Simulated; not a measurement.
# Ho2Cu10Ag3Bi3Li6, PBE: a self-consistent calculation at fixed positions

Program: an electronic-structure code (development build), plane waves with its own PAW datasets. The cell is a stack of two films. It was generated, and needn't be a real material.

## Input

Lengths are in Å, energies in eV and positions fractional. Keys for the starting density, mixing and convergence are left out.

```yaml
crystal:
  lattice:
    - [4.80371, 0.000283, -0.003816]
    - [2.401609, -4.163669, 3.0e-06]
    - [-0.016013, -0.00926, 20.151813]
  atoms:
    - { symbol: Ho, position: [0.509194, 0.855361, 0.036484], spin: 4.0 }
    - { symbol: Ho, position: [0.840381, 0.191463, 0.229391], spin: 4.0 }
    - { symbol: Cu, position: [0.332872, 0.69543, 0.156415], spin: 1.0 }
    - { symbol: Cu, position: [0.674076, 0.028016, 0.352608], spin: 1.0 }
    - { symbol: Cu, position: [0.172787, 0.533786, 0.05771], spin: 1.0 }
    - { symbol: Cu, position: [0.502017, 0.868257, 0.258414], spin: 1.0 }
    - { symbol: Cu, position: [0.838962, 0.696383, 0.157297], spin: 1.0 }
    - { symbol: Cu, position: [0.177001, 0.021897, 0.348744], spin: 1.0 }
    - { symbol: Cu, position: [0.33581, 0.187143, 0.157527], spin: 1.0 }
    - { symbol: Cu, position: [0.65726, 0.536731, 0.350572], spin: 1.0 }
    - { symbol: Cu, position: [0.842282, 0.1944, 0.086966], spin: 1.0 }
    - { symbol: Cu, position: [0.170256, 0.534974, 0.278494], spin: 1.0 }
    - { symbol: Ag, position: [0.883259, 0.091164, 0.516448] }
    - { symbol: Ag, position: [0.223132, 0.426781, 0.711018] }
    - { symbol: Ag, position: [0.556891, 0.76296, 0.908131] }
    - { symbol: Bi, position: [0.217874, 0.431138, 0.565676] }
    - { symbol: Bi, position: [0.544481, 0.766621, 0.76016] }
    - { symbol: Bi, position: [0.886905, 0.097621, 0.954438] }
    - { symbol: Li, position: [0.54669, 0.76444, 0.465887] }
    - { symbol: Li, position: [0.882183, 0.091335, 0.661289] }
    - { symbol: Li, position: [0.222922, 0.426784, 0.857202] }
    - { symbol: Li, position: [0.217956, 0.438766, 0.416402] }
    - { symbol: Li, position: [0.555093, 0.753785, 0.613449] }
    - { symbol: Li, position: [0.886025, 0.091742, 0.806046] }
kpoints:
  mp_grid: { grid: [4, 4, 1], shift: [0.0, 0.5, 0.0] }
magnetization:
  spin_polarized: true
scf:
  occupations: { method: cold, width: 0.0225 }
hamiltonian:
  pseudopotentials: { kind: paw }
  xc: pbe
basis:
  ecutwfc: 420
```

## Result

- Free energy: -150083.2240 eV per cell, -6253.4677 eV per atom (its zero depends on the PAW datasets)
- Energy extrapolated to zero smearing: -150083.2239 eV per cell
- Valence electrons: 352
- k-points at the start of the run: 8
- Spin: collinear

Electrons near each atom are the smooth valence density's integral over a sphere (radii in Å: Ho 1.40, Cu 1.40, Ag 1.40, Bi 1.40, Li 1.40). The spheres may overlap, only waves up to 11 Å⁻¹ are summed, and the values aren't ionic charges. The spin moments are the program's own, from other spheres that don't overlap.

| Atom | Electrons | Spin moment, μB |
|---|---|---|
| Ho 1 | 19.12 | 3.59 |
| Ho 2 | 19.07 | 3.71 |
| Cu 3 | 19.01 | -0.01 |
| Cu 4 | 18.79 | 0.00 |
| Cu 5 | 18.68 | 0.00 |
| Cu 6 | 19.03 | 0.00 |
| Cu 7 | 19.01 | -0.01 |
| Cu 8 | 18.85 | 0.00 |
| Cu 9 | 19.00 | -0.01 |
| Cu 10 | 18.84 | 0.00 |
| Cu 11 | 18.59 | -0.01 |
| Cu 12 | 18.48 | -0.01 |
| Ag 13 | 18.00 | 0.00 |
| Ag 14 | 18.06 | 0.00 |
| Ag 15 | 18.18 | 0.00 |
| Bi 16 | 12.93 | 0.00 |
| Bi 17 | 12.95 | 0.00 |
| Bi 18 | 12.99 | 0.00 |
| Li 19 | 2.61 | 0.00 |
| Li 20 | 2.52 | 0.00 |
| Li 21 | 2.50 | 0.00 |
| Li 22 | 2.75 | 0.00 |
| Li 23 | 2.62 | 0.00 |
| Li 24 | 2.61 | 0.00 |

Long-wave Fourier components of the smooth valence density, as its integral over the cell times exp(-iG·r), in electrons:

| h k l | d, Å | Re | Im |
|---|---|---|---|
| 0 0 1 | 20.152 | 37.7 | -109 |
| 0 0 2 | 10.076 | -36.3 | -26.0 |
| 0 0 3 | 6.717 | 15.9 | -5.05 |
| 0 0 4 | 5.038 | -6.94 | -26.7 |
| 0 1 0 | 4.164 | 12.8 | 16.1 |
| 1 0 0 | 4.161 | -17.1 | -1.25 |
| 1 1 0 | 4.161 | -9.07 | -10.9 |
| 0 1 1 | 4.078 | 1.19 | 8.02 |
| 0 1 -1 | 4.077 | -3.65 | 45.3 |
| 1 0 -1 | 4.077 | -22.5 | -1.02 |
| 1 1 -1 | 4.076 | -3.58 | -7.04 |
| 1 1 1 | 4.074 | -18.5 | -20.4 |
| 1 0 1 | 4.074 | -6.50 | 1.46 |
| 0 0 5 | 4.030 | -36.1 | 57.8 |

This state isn't known to be the ground state. An open f shell has many self-consistent states, and a run often ends in a higher one.
